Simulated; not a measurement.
# Tl4Se4, Hartree-Fock: a self-consistent calculation at fixed positions

Program: an electronic-structure code (development build), plane waves with its own PAW datasets. The cell is strained, with displaced atoms. It was generated, and needn't be a real material.

## Input

Lengths are in Å, energies in eV and positions fractional. Keys for the starting density, mixing and convergence are left out.

```yaml
crystal:
  lattice:
    - [-3.883905, 3.884161, 3.409536]
    - [3.872103, -3.88204, 3.393584]
    - [3.914164, 3.912298, -3.407105]
  atoms:
    - { symbol: Tl, position: [0.252758, 0.229056, 0.991222] }
    - { symbol: Tl, position: [0.747239, 0.756869, 0.997079] }
    - { symbol: Tl, position: [0.771976, 0.268551, 0.509237] }
    - { symbol: Tl, position: [0.262376, 0.745246, 0.514011] }
    - { symbol: Se, position: [0.669061, 0.171781, 0.861346] }
    - { symbol: Se, position: [0.170316, 0.32261, 0.495967] }
    - { symbol: Se, position: [0.325834, 0.833248, 0.141474] }
    - { symbol: Se, position: [0.832449, 0.676888, 0.500143] }
kpoints:
  mp_grid: { grid: [2, 2, 2], shift: [0, 0, 0] }
magnetization:
  spin_polarized: false
scf:
  occupations: { method: cold, width: 0.0252 }
hamiltonian:
  pseudopotentials: { kind: paw }
  xc: hf
basis:
  ecutwfc: 420
```

## Result

The hybrid ran on the mesh above. Its free energy and density were then corrected to a 4×4×3 mesh, by adding the change that a PBE run showed between the two meshes.

- Free energy: -66964.2026 eV per cell, -8370.5253 eV per atom (its zero depends on the PAW datasets)
- Valence electrons: 116
- k-points at the start of the run: 8
- Spin: not polarised

Electrons near each atom are the smooth valence density's integral over a sphere (radii in Å: Tl 1.40, Se 1.40). The spheres may overlap, only waves up to 11 Å⁻¹ are summed, and the values aren't ionic charges.

| Atom | Electrons |
|---|---|
| Tl 1 | 11.17 |
| Tl 2 | 11.16 |
| Tl 3 | 11.37 |
| Tl 4 | 11.38 |
| Se 5 | 15.13 |
| Se 6 | 15.24 |
| Se 7 | 15.09 |
| Se 8 | 15.19 |

Long-wave Fourier components of the smooth valence density, as its integral over the cell times exp(-iG·r), in electrons:

| h k l | d, Å | Re | Im |
|---|---|---|---|
| 0 0 1 | 5.531 | -10.0 | 1.75 |
| 1 -1 0 | 5.488 | -12.2 | -0.65 |
| 1 0 -1 | 5.132 | -4.33 | 0.56 |
| 1 0 0 | 5.128 | 0.64 | -0.41 |
| 0 1 -1 | 5.124 | 5.61 | 0.00 |
| 0 1 0 | 5.114 | 1.51 | -0.06 |
| 1 -1 1 | 3.898 | 4.05 | -2.81 |
| 1 -1 -1 | 3.893 | 4.14 | -1.53 |
| 1 1 -1 | 3.401 | 16.3 | 0.85 |
| 1 0 -2 | 3.111 | 31.9 | 0.46 |
| 0 1 -2 | 3.111 | -32.5 | 0.04 |
| 1 0 1 | 3.109 | -33.3 | -0.17 |
| 0 1 1 | 3.104 | 33.9 | -0.39 |
| 2 -1 0 | 3.097 | 30.9 | 0.12 |

This state isn't known to be the ground state.
